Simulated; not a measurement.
# As4Pa2, r2SCAN +U: a self-consistent calculation at fixed positions

Program: an electronic-structure code (development build), plane waves with its own PAW datasets. The cell is strained, with displaced atoms. It was generated, and needn't be a real material.

## Input

Lengths are in Å, energies in eV and positions fractional. Keys for the starting density, mixing and convergence are left out.

```yaml
crystal:
  lattice:
    - [4.123169, -0.001934, -0.013535]
    - [-0.001934, 4.071195, 0.022557]
    - [-0.027721, 0.046199, 8.33592]
  atoms:
    - { symbol: As, position: [0.973264, 0.543786, 0.351711] }
    - { symbol: As, position: [0.46468, 0.02874, 0.69649] }
    - { symbol: As, position: [0.065188, 0.015358, 0.972484] }
    - { symbol: As, position: [0.530031, 0.437861, 0.955168] }
    - { symbol: Pa, position: [0.994643, 0.494825, 0.727601] }
    - { symbol: Pa, position: [0.466107, 0.975003, 0.266435] }
kpoints:
  mp_grid: { grid: [5, 5, 2], shift: [0.0, 0.0, 0.0] }
magnetization:
  spin_polarized: false
scf:
  occupations: { method: fermi_dirac, width: 0.0208 }
  lower_state_search: "off"
hamiltonian:
  pseudopotentials: { kind: paw }
  xc: r2scan
  hubbard:
    projectors: all-electron-ortho-atomic
    sites: [{ species: Pa, l: f, u_eff: 2.7 }]
basis:
  ecutwfc: 500
```

## Result

- Free energy: -46774.0628 eV per cell, -7795.6771 eV per atom (its zero depends on the PAW datasets)
- Energy extrapolated to zero smearing: -46774.0620 eV per cell
- Valence electrons: 86
- k-points at the start of the run: 26
- Spin: not polarised

Electrons near each atom are the smooth valence density's integral over a sphere (radii in Å: As 1.40, Pa 1.40). The spheres may overlap, only waves up to 11 Å⁻¹ are summed, and the values aren't ionic charges.

| Atom | Electrons |
|---|---|
| As 1 | 14.27 |
| As 2 | 14.34 |
| As 3 | 14.22 |
| As 4 | 14.26 |
| Pa 5 | 9.72 |
| Pa 6 | 9.50 |

Eigenvalues of the Hubbard occupation matrices (for one spin):

- Pa 5 5f: 0.04 0.05 0.07 0.08 0.13 0.15 0.18
- Pa 6 5f: 0.03 0.03 0.05 0.08 0.11 0.15 0.21

Long-wave Fourier components of the smooth valence density, as its integral over the cell times exp(-iG·r), in electrons:

| h k l | d, Å | Re | Im |
|---|---|---|---|
| 0 0 1 | 8.335 | 11.7 | 8.32 |
| 0 0 2 | 4.168 | -5.62 | 14.0 |
| 1 0 0 | 4.123 | -0.34 | -4.43 |
| 0 1 0 | 4.071 | 0.86 | -3.65 |
| 1 0 -1 | 3.705 | -6.24 | 5.87 |
| 1 0 1 | 3.686 | -1.13 | -11.1 |
| 0 1 1 | 3.674 | 11.1 | -0.41 |
| 0 1 -1 | 3.642 | -2.94 | -12.5 |
| 1 0 -2 | 2.941 | 7.50 | -11.6 |
| 0 1 2 | 2.929 | -4.98 | -18.9 |
| 1 0 2 | 2.921 | 2.52 | 11.3 |
| 1 -1 0 | 2.898 | -8.87 | -16.8 |
| 0 1 -2 | 2.896 | -1.70 | 10.9 |
| 1 1 0 | 2.896 | -9.55 | -4.01 |

This state isn't known to be the ground state.
